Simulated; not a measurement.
# SrHfO3, r2SCAN: a self-consistent calculation at fixed positions

Program: an electronic-structure code (development build), plane waves with its own PAW datasets. The cell is strained, with displaced atoms. It was generated, and needn't be a real material.

## Input

Lengths are in Å, energies in eV and positions fractional. Keys for the starting density, mixing and convergence are left out.

```yaml
crystal:
  lattice:
    - [3.835552, -0.020542, 0.064189]
    - [-0.020542, 4.195401, 0.027304]
    - [0.064189, 0.027304, 4.07352]
  atoms:
    - { symbol: Sr, position: [0.014642, 0.999264, 0.977328] }
    - { symbol: Hf, position: [0.494176, 0.552241, 0.50727] }
    - { symbol: O, position: [0.509942, 0.488595, 0.018458] }
    - { symbol: O, position: [0.013431, 0.532187, 0.505461] }
    - { symbol: O, position: [0.519983, 0.024013, 0.51029] }
kpoints:
  mp_grid: { grid: [5, 4, 5], shift: [0.5, 0.5, 0.0] }
magnetization:
  spin_polarized: false
scf:
  occupations: { method: cold, width: 0.016 }
  lower_state_search: "off"
hamiltonian:
  pseudopotentials: { kind: paw }
  xc: r2scan
basis:
  ecutwfc: 500
```

## Result

- Free energy: -21003.3743 eV per cell, -4200.6749 eV per atom (its zero depends on the PAW datasets)
- Energy extrapolated to zero smearing: -21003.3743 eV per cell
- Valence electrons: 54
- k-points at the start of the run: 50
- Spin: not polarised

Electrons near each atom are the smooth valence density's integral over a sphere (radii in Å: Sr 1.40, Hf 1.40, O 0.95). The spheres may overlap, only waves up to 11 Å⁻¹ are summed, and the values aren't ionic charges.

| Atom | Electrons |
|---|---|
| Sr 1 | 8.02 |
| Hf 2 | 25.02 |
| O 3 | 5.81 |
| O 4 | 5.95 |
| O 5 | 5.80 |

Long-wave Fourier components of the smooth valence density, as the integral over the cell of the density times exp(-iG·r), in electrons:

| h k l | d, Å | Re | Im |
|---|---|---|---|
| 0 1 0 | 4.195 | -18.4 | 6.56 |
| 0 0 1 | 4.072 | -19.5 | 1.73 |
| 1 0 0 | 3.834 | -19.1 | -0.73 |
| 0 1 1 | 2.942 | 15.9 | -5.52 |
| 0 1 -1 | 2.902 | 16.3 | -6.60 |
| 1 -1 0 | 2.845 | 15.6 | 4.36 |
| 1 0 1 | 2.838 | 16.7 | 0.55 |
| 1 1 0 | 2.815 | 16.2 | -2.68 |
| 1 0 -1 | 2.747 | 16.0 | 0.12 |
| 1 1 1 | 2.352 | 0.45 | 2.13 |
| 1 -1 1 | 2.349 | 0.65 | -5.17 |
| 1 -1 -1 | 2.316 | 1.02 | -5.63 |
| 1 1 -1 | 2.281 | 0.02 | 1.52 |
| 0 2 0 | 2.098 | 22.3 | -9.67 |

This state isn't known to be the ground state.
